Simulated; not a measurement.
# Cr4V2C4, a composed functional +U: a self-consistent calculation at fixed positions

Program: an electronic-structure code (development build), plane waves with its own PAW datasets. The cell is strained, with displaced atoms. It was generated, and needn't be a real material.

## Input

Lengths are in Å, energies in eV and positions fractional. Keys for the starting density, mixing and convergence are left out.

```yaml
crystal:
  lattice:
    - [2.779917, -0.084264, 0.066746]
    - [1.527012, -4.59766, 0.069079]
    - [-0.163684, 0.053836, -6.998293]
  atoms:
    - { symbol: Cr, position: [0.136701, 0.7194, 0.93583] }
    - { symbol: Cr, position: [0.90144, 0.281155, 0.43766] }
    - { symbol: Cr, position: [0.828398, 0.298686, 0.062015] }
    - { symbol: Cr, position: [0.169883, 0.719421, 0.570316] }
    - { symbol: V, position: [0.402343, 0.211531, 0.769389] }
    - { symbol: V, position: [0.556423, 0.812741, 0.236227] }
    - { symbol: C, position: [0.760228, 0.496749, 0.744331] }
    - { symbol: C, position: [0.271966, 0.515293, 0.220639] }
    - { symbol: C, position: [0.490923, 0.964665, 0.98859] }
    - { symbol: C, position: [0.489418, 0.967379, 0.502212] }
kpoints:
  mp_grid: { grid: [7, 4, 3], shift: [0.5, 0.0, 0.5] }
magnetization:
  spin_polarized: false
scf:
  occupations: { method: fermi_dirac }
  lower_state_search: "off"
hamiltonian:
  pseudopotentials: { kind: paw }
  xc: { exchange: { rpbe: 0.59, b88: 0.41 }, correlation: pbe }
  hubbard:
    projectors: all-electron-ortho-atomic
    sites: [{ species: V, l: d, u_eff: 1.57 }]
basis:
  ecutwfc: 420
```

## Result

- Free energy: -20370.6643 eV per cell, -2037.0664 eV per atom (its zero depends on the PAW datasets)
- Energy extrapolated to zero smearing: -20370.5503 eV per cell
- Valence electrons: 98
- k-points at the start of the run: 43
- Spin: not polarised

Electrons near each atom are the smooth valence density's integral over a sphere (radii in Å: Cr 1.40, V 1.40, C 1.06). The spheres may overlap, only waves up to 11 Å⁻¹ are summed, and the values aren't ionic charges.

| Atom | Electrons |
|---|---|
| Cr 1 | 14.96 |
| Cr 2 | 14.10 |
| Cr 3 | 14.46 |
| Cr 4 | 14.66 |
| V 5 | 13.56 |
| V 6 | 13.63 |
| C 7 | 4.14 |
| C 8 | 4.11 |
| C 9 | 4.48 |
| C 10 | 4.33 |

Eigenvalues of the Hubbard occupation matrices (for one spin):

- V 5 3d: 0.33 0.37 0.39 0.42 0.47
- V 6 3d: 0.32 0.36 0.42 0.43 0.45

Long-wave Fourier components of the smooth valence density, as its integral over the cell times exp(-iG·r), in electrons:

| h k l | d, Å | Re | Im |
|---|---|---|---|
| 0 0 1 | 6.992 | 3.21 | 1.08 |
| 0 1 0 | 4.549 | -3.70 | 1.43 |
| 0 1 -1 | 3.837 | -2.96 | 1.07 |
| 0 1 1 | 3.790 | 1.06 | -0.72 |
| 0 0 2 | 3.496 | 10.4 | -0.73 |
| 0 1 -2 | 2.790 | -5.58 | -1.46 |
| 0 1 2 | 2.754 | 2.00 | 2.32 |
| 1 1 0 | 2.699 | 7.07 | -3.60 |
| 1 0 0 | 2.610 | 3.22 | -3.49 |
| 1 1 -1 | 2.561 | 16.6 | 3.26 |
| 1 0 -1 | 2.478 | -15.5 | 1.51 |
| 1 1 1 | 2.477 | -15.8 | 3.19 |
| 1 0 1 | 2.414 | 10.1 | 3.25 |
| 0 0 3 | 2.331 | -4.05 | 0.91 |

This state isn't known to be the ground state.
